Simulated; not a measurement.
# VZn7F16, r2SCAN +U: a self-consistent calculation at fixed positions

Program: an electronic-structure code (development build), plane waves with its own PAW datasets. The cell is a crystal's, with a point defect. It was generated, and needn't be a real material.

## Input

Lengths are in Å, energies in eV and positions fractional. Keys for the starting density, mixing and convergence are left out.

```yaml
crystal:
  lattice:
    - [4.73125741, 4.73125741, 0.0]
    - [-4.73125741, 4.73125741, 0.0]
    - [0.0, 0.0, 6.24525978]
  atoms:
    - { symbol: V, position: [0.0, 0.0, 0.0], spin: 3.0 }
    - { symbol: Zn, position: [0.0, 0.0, 0.5] }
    - { symbol: Zn, position: [0.5, 0.5, 0.0] }
    - { symbol: Zn, position: [0.5, 0.5, 0.5] }
    - { symbol: Zn, position: [0.5, 0.0, 0.25] }
    - { symbol: Zn, position: [0.5, 0.0, 0.75] }
    - { symbol: Zn, position: [0.0, 0.5, 0.25] }
    - { symbol: Zn, position: [0.0, 0.5, 0.75] }
    - { symbol: F, position: [0.319507836, 0.0, 0.0] }
    - { symbol: F, position: [0.304, 0.0, 0.5] }
    - { symbol: F, position: [0.804, 0.5, 0.0] }
    - { symbol: F, position: [0.804, 0.5, 0.5] }
    - { symbol: F, position: [0.680492164, 0.0, 0.0] }
    - { symbol: F, position: [0.696, 0.0, 0.5] }
    - { symbol: F, position: [0.196, 0.5, 0.0] }
    - { symbol: F, position: [0.196, 0.5, 0.5] }
    - { symbol: F, position: [0.5, 0.696, 0.25] }
    - { symbol: F, position: [0.5, 0.696, 0.75] }
    - { symbol: F, position: [0.0, 0.205974219, 0.262722218] }
    - { symbol: F, position: [0.0, 0.205974219, 0.737277782] }
    - { symbol: F, position: [0.5, 0.304, 0.25] }
    - { symbol: F, position: [0.5, 0.304, 0.75] }
    - { symbol: F, position: [0.0, 0.794025781, 0.262722218] }
    - { symbol: F, position: [0.0, 0.794025781, 0.737277782] }
kpoints:
  mp_grid: { grid: [3, 3, 3], shift: [0.0, 0.0, 0.0] }
magnetization:
  spin_polarized: true
scf:
  occupations: { method: gaussian, width: 0.0149 }
hamiltonian:
  pseudopotentials: { kind: paw }
  xc: r2scan
  hubbard:
    projectors: all-electron-ortho-atomic
    sites: [{ species: V, l: d, u_eff: 5.56 }]
basis:
  ecutwfc: 500
```

## Result

- Free energy: -39168.5893 eV per cell, -1632.0246 eV per atom (its zero depends on the PAW datasets)
- Energy extrapolated to zero smearing: -39168.5893 eV per cell
- Valence electrons: 209
- k-points at the start of the run: 8
- Spin: collinear

Electrons near each atom are the smooth valence density's integral over a sphere (radii in Å: V 1.40, Zn 1.40, F 0.96). The spheres may overlap, only waves up to 11 Å⁻¹ are summed, and the values aren't ionic charges. The spin moments are the program's own, from other spheres that don't overlap.

| Atom | Electrons | Spin moment, μB |
|---|---|---|
| V 1 | 11.96 | 2.36 |
| Zn 2 | 11.60 | 0.00 |
| Zn 3 | 11.52 | 0.00 |
| Zn 4 | 11.54 | 0.00 |
| Zn 5 | 11.67 | 0.00 |
| Zn 6 | 11.67 | 0.00 |
| Zn 7 | 11.68 | 0.00 |
| Zn 8 | 11.68 | 0.00 |
| F 9 | 6.80 | 0.00 |
| F 10 | 6.77 | 0.00 |
| F 11 | 6.77 | 0.00 |
| F 12 | 6.78 | 0.00 |
| F 13 | 6.80 | 0.00 |
| F 14 | 6.77 | 0.00 |
| F 15 | 6.77 | 0.00 |
| F 16 | 6.78 | 0.00 |
| F 17 | 6.77 | 0.00 |
| F 18 | 6.77 | 0.00 |
| F 19 | 6.78 | 0.00 |
| F 20 | 6.78 | 0.00 |
| F 21 | 6.77 | 0.00 |
| F 22 | 6.77 | 0.00 |
| F 23 | 6.78 | 0.00 |
| F 24 | 6.78 | 0.00 |

Eigenvalues of the Hubbard occupation matrices (spin up; spin down):

- V 1 3d: 0.08 0.08 1.00 1.00 1.00; 0.02 0.02 0.02 0.07 0.07

Long-wave Fourier components of the smooth valence density, as its integral over the cell times exp(-iG·r), in electrons:

| h k l | d, Å | Re | Im |
|---|---|---|---|
| 0 1 0 | 6.691 | -0.99 | 0.00 |
| 1 0 0 | 6.691 | -0.57 | 0.00 |
| 0 0 1 | 6.245 | -1.56 | 0.00 |
| 1 1 0 | 4.731 | -2.29 | 0.00 |
| 1 -1 0 | 4.731 | -2.29 | 0.00 |
| 0 1 1 | 4.566 | -0.14 | 0.00 |
| 0 1 -1 | 4.566 | -0.14 | 0.00 |
| 1 0 1 | 4.566 | -2.81 | 0.00 |
| 1 0 -1 | 4.566 | -2.81 | 0.00 |
| 1 1 1 | 3.771 | -1.41 | 0.00 |
| 1 1 -1 | 3.771 | -1.41 | 0.00 |
| 1 -1 1 | 3.771 | -1.41 | 0.00 |
| 1 -1 -1 | 3.771 | -1.41 | 0.00 |
| 0 2 0 | 3.345 | 78.9 | 0.00 |

This state isn't known to be the ground state.
